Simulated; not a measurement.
# Se2Ge2Hf2SiLiO, a composed functional: a self-consistent calculation at fixed positions

Program: an electronic-structure code (development build), plane waves with its own PAW datasets. The cell is a stack of two films. It was generated, and needn't be a real material.

## Input

Lengths are in Å, energies in eV and positions fractional. Keys for the starting density, mixing and convergence are left out.

```yaml
crystal:
  lattice:
    - [3.723158, 0.079371, -0.080262]
    - [0.079371, 3.918757, 0.016575]
    - [-0.238762, 0.049308, 11.005472]
  atoms:
    - { symbol: Se, position: [0.464924, 0.78942, 0.328939] }
    - { symbol: Se, position: [0.984563, 0.333473, 0.178823] }
    - { symbol: Ge, position: [0.510143, 0.282798, 0.576564] }
    - { symbol: Ge, position: [0.01806, 0.791553, 0.583561] }
    - { symbol: Hf, position: [0.525959, 0.851436, 0.081228] }
    - { symbol: Hf, position: [0.043969, 0.32716, 0.397763] }
    - { symbol: Si, position: [0.847659, 0.831089, 0.752809] }
    - { symbol: Li, position: [0.253501, 0.291922, 0.759173] }
    - { symbol: O, position: [0.203536, 0.849077, 0.893073] }
kpoints:
  mp_grid: { grid: [5, 5, 2], shift: [0.0, 0.0, 0.5] }
magnetization:
  spin_polarized: false
scf:
  occupations: { method: cold, width: 0.0816 }
  lower_state_search: "off"
hamiltonian:
  pseudopotentials: { kind: paw }
  xc:
    exchange: { pbe: { weight: 1.0, kappa: 1.219, mu: 0.2218 } }
    correlation: lyp
basis:
  ecutwfc: 420
```

## Result

- Free energy: -52404.5404 eV per cell, -5822.7267 eV per atom (its zero depends on the PAW datasets)
- Energy extrapolated to zero smearing: -52404.5402 eV per cell
- Valence electrons: 125
- k-points at the start of the run: 25
- Spin: not polarised

Electrons near each atom are the smooth valence density's integral over a sphere (radii in Å: Se 1.40, Ge 1.40, Hf 1.40, Si 1.40, Li 1.40, O 0.95). The spheres may overlap, only waves up to 11 Å⁻¹ are summed, and the values aren't ionic charges.

| Atom | Electrons |
|---|---|
| Se 1 | 15.32 |
| Se 2 | 15.36 |
| Ge 3 | 13.23 |
| Ge 4 | 13.54 |
| Hf 5 | 23.73 |
| Hf 6 | 24.27 |
| Si 7 | 3.74 |
| Li 8 | 2.99 |
| O 9 | 5.55 |

Long-wave Fourier components of the smooth valence density, as its integral over the cell times exp(-iG·r), in electrons:

| h k l | d, Å | Re | Im |
|---|---|---|---|
| 0 0 1 | 10.997 | -17.8 | -31.6 |
| 0 0 2 | 5.499 | 10.8 | -11.7 |
| 0 1 0 | 3.916 | 3.20 | 3.12 |
| 1 0 0 | 3.718 | 2.19 | -9.71 |
| 0 1 1 | 3.701 | 11.0 | 25.9 |
| 0 1 -1 | 3.677 | 19.3 | 15.5 |
| 0 0 3 | 3.666 | 3.78 | -11.7 |
| 1 0 -1 | 3.570 | -20.1 | 5.59 |
| 1 0 1 | 3.477 | -17.8 | 4.99 |
| 0 1 2 | 3.205 | 13.5 | -4.61 |
| 0 1 -2 | 3.175 | -1.83 | 12.3 |
| 1 0 -2 | 3.144 | -20.4 | -14.1 |
| 1 0 2 | 3.020 | 7.81 | 14.5 |
| 1 1 0 | 2.755 | -19.9 | -25.6 |

This state isn't known to be the ground state.
